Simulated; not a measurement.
# W2Se4, RPBE: a self-consistent calculation at fixed positions

Program: an electronic-structure code (development build), plane waves with its own PAW datasets. The cell is strained, with displaced atoms. It was generated, and needn't be a real material.

## Input

Lengths are in Å, energies in eV and positions fractional. Keys for the starting density, mixing and convergence are left out.

```yaml
crystal:
  lattice:
    - [1.583886, 2.762519, 0.002271]
    - [-1.590962, 2.766605, 0.002723]
    - [-0.001782, 0.011365, 12.539346]
  atoms:
    - { symbol: W, position: [0.327745, 0.354407, 0.247048] }
    - { symbol: W, position: [0.668132, 0.676102, 0.754145] }
    - { symbol: Se, position: [0.340551, 0.324994, 0.625961] }
    - { symbol: Se, position: [0.688173, 0.638958, 0.119331] }
    - { symbol: Se, position: [0.313327, 0.346844, 0.876555] }
    - { symbol: Se, position: [0.701876, 0.646655, 0.381047] }
kpoints:
  mp_grid: { grid: [6, 6, 2], shift: [0.5, 0.0, 0.0] }
magnetization:
  spin_polarized: false
scf:
  occupations: { method: fermi_dirac }
  lower_state_search: "off"
hamiltonian:
  pseudopotentials: { kind: paw }
  xc: rpbe
basis:
  ecutwfc: 420
```

## Result

- Free energy: -42697.0155 eV per cell, -7116.1693 eV per atom (its zero depends on the PAW datasets)
- Energy extrapolated to zero smearing: -42697.0153 eV per cell
- Valence electrons: 92
- k-points at the start of the run: 36
- Spin: not polarised

Electrons near each atom are the smooth valence density's integral over a sphere (radii in Å: W 1.40, Se 1.40). The spheres may overlap, only waves up to 11 Å⁻¹ are summed, and the values aren't ionic charges.

| Atom | Electrons |
|---|---|
| W 1 | 12.82 |
| W 2 | 12.97 |
| Se 3 | 15.46 |
| Se 4 | 15.46 |
| Se 5 | 15.57 |
| Se 6 | 15.35 |

Long-wave Fourier components of the smooth valence density, as its integral over the cell times exp(-iG·r), in electrons:

| h k l | d, Å | Re | Im |
|---|---|---|---|
| 0 0 1 | 12.539 | 0.75 | 0.78 |
| 0 0 2 | 6.270 | -21.5 | 0.17 |
| 0 0 3 | 4.180 | -0.94 | -1.79 |
| 0 0 4 | 3.135 | -29.1 | 0.58 |
| 1 1 0 | 2.765 | -28.1 | 0.62 |
| 0 1 0 | 2.756 | -30.5 | -0.85 |
| 1 0 0 | 2.750 | -22.9 | 1.11 |
| 1 1 1 | 2.701 | -12.3 | -1.76 |
| 1 1 -1 | 2.699 | 13.1 | 0.62 |
| 0 1 1 | 2.693 | 10.8 | 2.53 |
| 0 1 -1 | 2.691 | -13.4 | -2.07 |
| 1 0 1 | 2.687 | 14.5 | -2.99 |
| 1 0 -1 | 2.686 | -13.9 | 1.27 |
| 1 1 2 | 2.531 | 4.81 | -3.06 |

This state isn't known to be the ground state.
